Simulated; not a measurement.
# Ru2Cu4, r2SCANh: a self-consistent calculation at fixed positions

Program: an electronic-structure code (development build), plane waves with its own PAW datasets. The cell is a known structure type with other elements put in, at an estimated volume. It was generated, and needn't be a real material.

## Input

Lengths are in Å, energies in eV and positions fractional. Keys for the starting density, mixing and convergence are left out.

```yaml
crystal:
  lattice:
    - [0.0, 3.494289, 3.494289]
    - [3.494289, 0.0, 3.494289]
    - [3.494289, 3.494289, 0.0]
  atoms:
    - { symbol: Ru, position: [0.375, 0.375, 0.375] }
    - { symbol: Ru, position: [0.625, 0.625, 0.625] }
    - { symbol: Cu, position: [0.0, 0.0, 0.0] }
    - { symbol: Cu, position: [0.5, 0.0, 0.0] }
    - { symbol: Cu, position: [0.0, 0.0, 0.5] }
    - { symbol: Cu, position: [0.0, 0.5, 0.0] }
kpoints:
  mp_grid: { grid: [3, 3, 3], shift: [0, 0, 0] }
magnetization:
  spin_polarized: false
scf:
  occupations: { method: gaussian, width: 0.0188 }
hamiltonian:
  pseudopotentials: { kind: paw }
  xc: r2scanh
basis:
  ecutwfc: 500
```

## Result

The hybrid ran on the mesh above. Its free energy and density were then corrected to a 5×5×5 mesh, by adding the change that an r2SCAN run showed between the two meshes.

- Free energy: -38297.9985 eV per cell, -6382.9997 eV per atom (its zero depends on the PAW datasets)
- Valence electrons: 108
- k-points at the start of the run: 4
- Spin: not polarised

Electrons near each atom are the smooth valence density's integral over a sphere (radii in Å: Ru 1.40, Cu 1.40). The spheres may overlap, only waves up to 11 Å⁻¹ are summed, and the values aren't ionic charges.

| Atom | Electrons |
|---|---|
| Ru 1 | 14.56 |
| Ru 2 | 14.56 |
| Cu 3 | 18.78 |
| Cu 4 | 18.78 |
| Cu 5 | 18.78 |
| Cu 6 | 18.78 |

Long-wave Fourier components of the smooth valence density, as its integral over the cell times exp(-iG·r), in electrons:

| h k l | d, Å | Re | Im |
|---|---|---|---|
| 0 0 1 | 4.035 | 15.6 | 0.00 |
| 0 1 0 | 4.035 | 15.6 | 0.00 |
| 1 0 0 | 4.035 | 15.6 | 0.00 |
| 1 1 1 | 4.035 | -15.6 | 0.00 |
| 0 1 -1 | 2.471 | 15.6 | 0.00 |
| 1 0 -1 | 2.471 | 15.6 | 0.00 |
| 1 1 2 | 2.471 | -15.6 | 0.00 |
| 1 2 1 | 2.471 | -15.6 | 0.00 |
| 1 -1 0 | 2.471 | 15.6 | 0.00 |
| 2 1 1 | 2.471 | -15.6 | 0.00 |
| 0 1 2 | 2.107 | 32.5 | 0.00 |
| 0 2 1 | 2.107 | 32.5 | 0.00 |
| 1 0 2 | 2.107 | 32.5 | 0.00 |
| 1 1 -1 | 2.107 | -32.5 | 0.00 |

This state isn't known to be the ground state.
